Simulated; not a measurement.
# Zn4O4N8, r2SCAN: a self-consistent calculation at fixed positions

Program: an electronic-structure code (development build), plane waves with its own PAW datasets. The cell is a known structure type with other elements put in, then strained and with its atoms displaced. It was generated, and needn't be a real material.

## Input

Lengths are in Å, energies in eV and positions fractional. Keys for the starting density, mixing and convergence are left out.

```yaml
crystal:
  lattice:
    - [-0.036836, -0.079896, 5.682211]
    - [4.608506, -4.555379, 2.875998]
    - [4.495333, 4.405371, -2.935694]
  atoms:
    - { symbol: Zn, position: [0.375393, 0.710635, 0.186615] }
    - { symbol: Zn, position: [0.8982, 0.227302, 0.289519] }
    - { symbol: Zn, position: [0.863637, 0.291402, 0.787614] }
    - { symbol: Zn, position: [0.855366, 0.789928, 0.736239] }
    - { symbol: O, position: [0.44042, 0.70339, 0.799868] }
    - { symbol: O, position: [0.881399, 0.818465, 0.339205] }
    - { symbol: O, position: [0.31369, 0.297857, 0.166219] }
    - { symbol: O, position: [0.386864, 0.171364, 0.682205] }
    - { symbol: "N", position: [0.237495, 0.737536, 0.883728] }
    - { symbol: "N", position: [0.017908, 0.881645, 0.245419] }
    - { symbol: "N", position: [0.090991, 0.257143, 0.09668] }
    - { symbol: "N", position: [0.651821, 0.115558, 0.746321] }
    - { symbol: "N", position: [0.506701, 0.400711, 0.231542] }
    - { symbol: "N", position: [0.724193, 0.781745, 0.400308] }
    - { symbol: "N", position: [0.650425, 0.62637, 0.755838] }
    - { symbol: "N", position: [0.126171, 0.216382, 0.641569] }
kpoints:
  mp_grid: { grid: [4, 3, 3], shift: [0.0, 0.0, 0.5] }
magnetization:
  spin_polarized: false
scf:
  occupations: { method: fermi_dirac }
  lower_state_search: "off"
hamiltonian:
  pseudopotentials: { kind: paw }
  xc: r2scan
basis:
  ecutwfc: 500
```

## Result

- Free energy: -18625.2775 eV per cell, -1164.0798 eV per atom (its zero depends on the PAW datasets)
- Energy extrapolated to zero smearing: -18625.1135 eV per cell
- Valence electrons: 112
- k-points at the start of the run: 19
- Spin: not polarised

Electrons near each atom are the smooth valence density's integral over a sphere (radii in Å: Zn 1.40, O 0.95, N 1.02). The spheres may overlap, only waves up to 11 Å⁻¹ are summed, and the values aren't ionic charges.

| Atom | Electrons |
|---|---|
| Zn 1 | 11.68 |
| Zn 2 | 11.35 |
| Zn 3 | 11.66 |
| Zn 4 | 11.76 |
| O 5 | 6.09 |
| O 6 | 6.04 |
| O 7 | 6.02 |
| O 8 | 6.23 |
| N 9 | 5.02 |
| N 10 | 4.80 |
| N 11 | 5.26 |
| N 12 | 5.32 |
| N 13 | 4.89 |
| N 14 | 5.27 |
| N 15 | 5.37 |
| N 16 | 5.23 |

Long-wave Fourier components of the smooth valence density, as its integral over the cell times exp(-iG·r), in electrons:

| h k l | d, Å | Re | Im |
|---|---|---|---|
| 0 1 0 | 6.463 | 1.66 | 0.67 |
| 0 0 1 | 6.249 | 3.75 | 2.92 |
| 1 0 -1 | 4.848 | 8.18 | -11.0 |
| 1 1 -1 | 4.848 | 8.99 | 8.57 |
| 1 1 0 | 4.789 | 10.3 | -8.08 |
| 1 0 0 | 4.722 | 8.15 | 9.20 |
| 0 1 1 | 4.550 | -8.73 | 2.15 |
| 0 1 -1 | 4.437 | -6.17 | -1.31 |
| 1 2 0 | 3.329 | -20.8 | 14.0 |
| 1 -1 -1 | 3.326 | -16.9 | 12.4 |
| 1 2 -1 | 3.325 | 12.0 | 16.8 |
| 1 0 -2 | 3.307 | 17.3 | -23.2 |
| 1 1 -2 | 3.284 | -14.5 | -7.68 |
| 1 -1 0 | 3.262 | 10.0 | 15.1 |

This state isn't known to be the ground state.
